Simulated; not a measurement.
# F3Gd, a composed functional: a self-consistent calculation at fixed positions

Program: an electronic-structure code (development build), plane waves with its own PAW datasets. The cell is a known structure type with other elements put in, then strained and with its atoms displaced. It was generated, and needn't be a real material.

## Input

Lengths are in Å, energies in eV and positions fractional. Keys for the starting density, mixing and convergence are left out.

```yaml
crystal:
  lattice:
    - [4.309384, 0.028504, 0.026817]
    - [0.028504, 4.221862, 0.114186]
    - [0.026817, 0.114186, 4.224663]
  atoms:
    - { symbol: F, position: [0.489975, 0.001473, 0.00202], spin: 0.0 }
    - { symbol: F, position: [0.99678, 0.501914, 0.994319], spin: 0.0 }
    - { symbol: F, position: [0.995899, 0.994187, 0.500878], spin: 0.0 }
    - { symbol: Gd, position: [0.987578, 0.009433, 0.002029], spin: 7.0 }
kpoints:
  mp_grid: { grid: [3, 3, 3], shift: [0, 0, 0] }
magnetization:
  spin_polarized: true
scf:
  occupations: { method: fermi_dirac }
hamiltonian:
  pseudopotentials: { kind: paw }
  xc: { preset: r2scan0, exx: 0.267 }
basis:
  ecutwfc: 500
```

## Result

The hybrid ran on the mesh above. Its free energy and density were then corrected to a 4×4×4 mesh, by adding the change that an r2SCAN run showed between the two meshes.

- Free energy: -11780.1424 eV per cell, -2945.0356 eV per atom (its zero depends on the PAW datasets)
- Valence electrons: 39
- k-points at the start of the run: 14
- Spin: collinear
- Total spin moment of the cell: about 7.0 μB

Electrons near each atom are the smooth valence density's integral over a sphere (radii in Å: F 0.96, Gd 1.40). The spheres may overlap, only waves up to 11 Å⁻¹ are summed, and the values aren't ionic charges. The spin moments are the program's own, from other spheres that don't overlap.

| Atom | Electrons | Spin moment, μB |
|---|---|---|
| F 1 | 6.83 | 0.00 |
| F 2 | 6.85 | 0.00 |
| F 3 | 6.85 | 0.00 |
| Gd 4 | 15.99 | 6.80 |

Long-wave Fourier components of the smooth valence density, as the integral over the cell of the density times exp(-iG·r), in electrons:

| h k l | d, Å | Re | Im |
|---|---|---|---|
| 1 0 0 | 4.309 | 19.5 | 0.91 |
| 0 0 1 | 4.220 | 19.3 | 0.02 |
| 0 1 0 | 4.217 | 19.3 | -0.51 |
| 0 1 1 | 3.067 | 4.93 | -1.20 |
| 1 1 0 | 3.033 | 4.91 | 0.20 |
| 1 0 1 | 3.033 | 4.89 | 0.61 |
| 1 0 -1 | 2.997 | 4.83 | 0.27 |
| 1 -1 0 | 2.995 | 4.77 | 0.79 |
| 0 1 -1 | 2.906 | 4.69 | -0.43 |
| 1 1 1 | 2.520 | -6.09 | -0.65 |
| 1 -1 -1 | 2.477 | -6.15 | 0.93 |
| 1 1 -1 | 2.410 | -5.99 | -0.25 |
| 1 -1 1 | 2.408 | -6.05 | 0.52 |
| 2 0 0 | 2.154 | 20.4 | 2.11 |

This state isn't known to be the ground state. The atoms' spin moments are those before the correction to the finer mesh.
